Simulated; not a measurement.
# Mo2Ta2N2, PBE: a self-consistent calculation at fixed positions

Program: an electronic-structure code (development build), plane waves with its own PAW datasets. The cell is strained, with displaced atoms. It was generated, and needn't be a real material.

## Input

Lengths are in Å, energies in eV and positions fractional. Keys for the starting density, mixing and convergence are left out.

```yaml
crystal:
  lattice:
    - [3.059483, -0.015081, -0.021316]
    - [-0.015081, 3.050174, -0.10062]
    - [-0.053964, -0.254734, 7.921545]
  atoms:
    - { symbol: Mo, position: [0.02404, 0.485452, 0.891986] }
    - { symbol: Mo, position: [0.525937, 0.010184, 0.096706] }
    - { symbol: Ta, position: [0.004286, 0.477888, 0.337051] }
    - { symbol: Ta, position: [0.51463, 0.968742, 0.655464] }
    - { symbol: "N", position: [0.009038, 0.477415, 0.611487] }
    - { symbol: "N", position: [0.516663, 0.004252, 0.384796] }
kpoints:
  mp_grid: { grid: [6, 6, 3], shift: [0.0, 0.5, 0.5] }
magnetization:
  spin_polarized: false
scf:
  occupations: { method: fermi_dirac }
  lower_state_search: "off"
hamiltonian:
  pseudopotentials: { kind: paw }
  xc: pbe
basis:
  ecutwfc: 420
```

## Result

- Free energy: -30548.6902 eV per cell, -5091.4484 eV per atom (its zero depends on the PAW datasets)
- Energy extrapolated to zero smearing: -30548.6633 eV per cell
- Valence electrons: 64
- k-points at the start of the run: 54
- Spin: not polarised

Electrons near each atom are the smooth valence density's integral over a sphere (radii in Å: Mo 1.40, Ta 1.40, N 1.02). The spheres may overlap, only waves up to 11 Å⁻¹ are summed, and the values aren't ionic charges.

| Atom | Electrons |
|---|---|
| Mo 1 | 12.95 |
| Mo 2 | 12.92 |
| Ta 3 | 11.60 |
| Ta 4 | 11.63 |
| N 5 | 5.13 |
| N 6 | 5.12 |

Long-wave Fourier components of the smooth valence density, as its integral over the cell times exp(-iG·r), in electrons:

| h k l | d, Å | Re | Im |
|---|---|---|---|
| 0 0 1 | 7.908 | 0.79 | 0.35 |
| 0 0 2 | 3.954 | -0.48 | 0.08 |
| 1 0 0 | 3.059 | 0.05 | 0.71 |
| 0 1 0 | 3.045 | -0.01 | -1.47 |
| 0 1 -1 | 2.906 | 1.54 | 1.93 |
| 1 0 -1 | 2.867 | -1.23 | -2.68 |
| 1 0 1 | 2.840 | 0.98 | 2.22 |
| 0 1 1 | 2.782 | -1.20 | -3.33 |
| 0 0 3 | 2.636 | 9.36 | 0.38 |
| 0 1 -2 | 2.493 | -0.26 | 14.9 |
| 1 0 -2 | 2.436 | -2.98 | -14.7 |
| 1 0 2 | 2.403 | 0.76 | 14.4 |
| 0 1 2 | 2.340 | 2.33 | -14.1 |
| 1 -1 0 | 2.170 | -22.3 | 4.16 |

This state isn't known to be the ground state.
